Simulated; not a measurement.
# La2Si4Co4, PBE: a self-consistent calculation at fixed positions

Program: an electronic-structure code (development build), plane waves with its own PAW datasets. The cell is a slab in vacuum. It was generated, and needn't be a real material.

## Input

Lengths are in Å, energies in eV and positions fractional. Keys for the starting density, mixing and convergence are left out.

```yaml
crystal:
  lattice:
    - [5.696116, 0.0, 0.0]
    - [1.422087, -3.845091, 0.0]
    - [0.0, 0.0, 23.72901294]
  atoms:
    - { symbol: La, position: [0.256597, 0.871998, 0.47893717] }
    - { symbol: La, position: [0.577912, 0.814327, 0.64178872] }
    - { symbol: Si, position: [0.348548, 0.453861, 0.3803271] }
    - { symbol: Si, position: [0.662669, 0.240137, 0.53513418] }
    - { symbol: Si, position: [0.878557, 0.595169, 0.41559421] }
    - { symbol: Si, position: [0.241909, 0.41353, 0.56203823] }
    - { symbol: Co, position: [0.72575, 0.226522, 0.43706918] }
    - { symbol: Co, position: [0.005336, 0.090733, 0.58493823] }
    - { symbol: Co, position: [0.518006, 0.755276, 0.35821128] }
    - { symbol: Co, position: [0.828142, 0.645607, 0.514883] }
kpoints:
  mp_grid: { grid: [4, 5, 1], shift: [0.5, 0.5, 0.0] }
magnetization:
  spin_polarized: false
scf:
  occupations: { method: cold, width: 0.0378 }
  lower_state_search: "off"
hamiltonian:
  pseudopotentials: { kind: paw }
  xc: pbe
efield:
  axis: 3
  dipole_correction: true
  amplitude: 0.015
basis:
  ecutwfc: 420
```

## Result

- Free energy: -35546.8149 eV per cell, -3554.6815 eV per atom (its zero depends on the PAW datasets)
- Energy extrapolated to zero smearing: -35546.8148 eV per cell
- Valence electrons: 106
- k-points at the start of the run: 10
- Spin: not polarised

Electrons near each atom are the smooth valence density's integral over a sphere (radii in Å: La 1.40, Si 1.40, Co 1.39). The spheres may overlap, only waves up to 11 Å⁻¹ are summed, and the values aren't ionic charges.

| Atom | Electrons |
|---|---|
| La 1 | 8.39 |
| La 2 | 8.15 |
| Si 3 | 3.95 |
| Si 4 | 3.92 |
| Si 5 | 3.73 |
| Si 6 | 3.61 |
| Co 7 | 16.97 |
| Co 8 | 16.76 |
| Co 9 | 16.77 |
| Co 10 | 16.93 |

Long-wave Fourier components of the smooth valence density, as its integral over the cell times exp(-iG·r), in electrons:

| h k l | d, Å | Re | Im |
|---|---|---|---|
| 0 0 1 | 23.729 | -88.8 | -4.87 |
| 0 0 2 | 11.864 | 48.5 | 5.83 |
| 0 0 3 | 7.910 | -8.89 | -1.68 |
| 0 0 4 | 5.932 | -11.2 | -4.64 |
| 1 0 0 | 5.342 | -2.70 | 25.0 |
| 1 0 1 | 5.212 | -1.09 | -6.46 |
| 1 0 -1 | 5.212 | -5.94 | -38.3 |
| 1 0 2 | 4.871 | 10.8 | -7.94 |
| 1 0 -2 | 4.871 | 21.6 | 40.3 |
| 0 0 5 | 4.746 | 10.1 | 7.81 |
| 1 0 3 | 4.427 | -14.8 | 12.1 |
| 1 0 -3 | 4.427 | -31.1 | -30.8 |
| 1 0 4 | 3.970 | 7.00 | -6.77 |
| 1 0 -4 | 3.970 | 24.8 | 15.8 |

This state isn't known to be the ground state.
